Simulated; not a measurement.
# GaFe2Ti, a composed functional: a self-consistent calculation at fixed positions

Program: an electronic-structure code (development build), plane waves with its own PAW datasets. The cell is a crystal's, with a point defect. It was generated, and needn't be a real material.

## Input

Lengths are in Å, energies in eV and positions fractional. Keys for the starting density, mixing and convergence are left out.

```yaml
crystal:
  lattice:
    - [-0.039795, 2.962535, 3.068373]
    - [2.837384, 0.076285, 2.952292]
    - [2.882106, 2.891176, 0.031563]
  atoms:
    - { symbol: Ga, position: [0.016045, 0.977413, 0.993935] }
    - { symbol: Fe, position: [0.528052, 0.457517, 0.483704] }
    - { symbol: Ti, position: [0.279217, 0.268398, 0.204557] }
    - { symbol: Fe, position: [0.758592, 0.743944, 0.780415] }
kpoints:
  mp_grid: { grid: [5, 6, 5], shift: [0.0, 0.0, 0.0] }
magnetization:
  spin_polarized: false
scf:
  occupations: { method: gaussian, width: 0.0105 }
  lower_state_search: "off"
hamiltonian:
  pseudopotentials: { kind: paw }
  xc: { exchange: r2scan, correlation: pbesol }
basis:
  ecutwfc: 500
```

## Result

- Free energy: -15281.4438 eV per cell, -3820.3610 eV per atom (its zero depends on the PAW datasets)
- Energy extrapolated to zero smearing: -15281.4436 eV per cell
- Valence electrons: 57
- k-points at the start of the run: 76
- Spin: not polarised

Electrons near each atom are the smooth valence density's integral over a sphere (radii in Å: Ga 1.40, Fe 1.40, Ti 1.40). The spheres may overlap, only waves up to 11 Å⁻¹ are summed, and the values aren't ionic charges.

| Atom | Electrons |
|---|---|
| Ga 1 | 12.64 |
| Fe 2 | 16.04 |
| Ti 3 | 11.33 |
| Fe 4 | 16.08 |

Long-wave Fourier components of the smooth valence density, as the integral over the cell of the density times exp(-iG·r), in electrons:

| h k l | d, Å | Re | Im |
|---|---|---|---|
| 1 0 0 | 3.456 | -3.25 | 5.57 |
| 1 1 1 | 3.396 | -4.77 | -5.58 |
| 0 0 1 | 3.348 | 2.14 | 3.49 |
| 0 1 0 | 3.281 | -3.58 | 2.46 |
| 1 1 0 | 2.991 | 2.08 | 3.80 |
| 1 0 1 | 2.886 | 2.18 | 0.62 |
| 0 1 1 | 2.879 | 1.17 | 6.20 |
| 2 1 1 | 2.131 | 29.8 | -3.32 |
| 1 0 -1 | 2.105 | 28.8 | -4.51 |
| 1 2 1 | 2.045 | 27.8 | 3.26 |
| 1 1 2 | 2.041 | 27.6 | 1.31 |
| 1 -1 0 | 2.035 | 27.9 | -6.46 |
| 0 1 -1 | 2.026 | 28.1 | 2.16 |
| 2 1 0 | 1.831 | 0.30 | -3.59 |

This state isn't known to be the ground state. Spin polarisation was switched off, and a magnetic state may lie much lower.
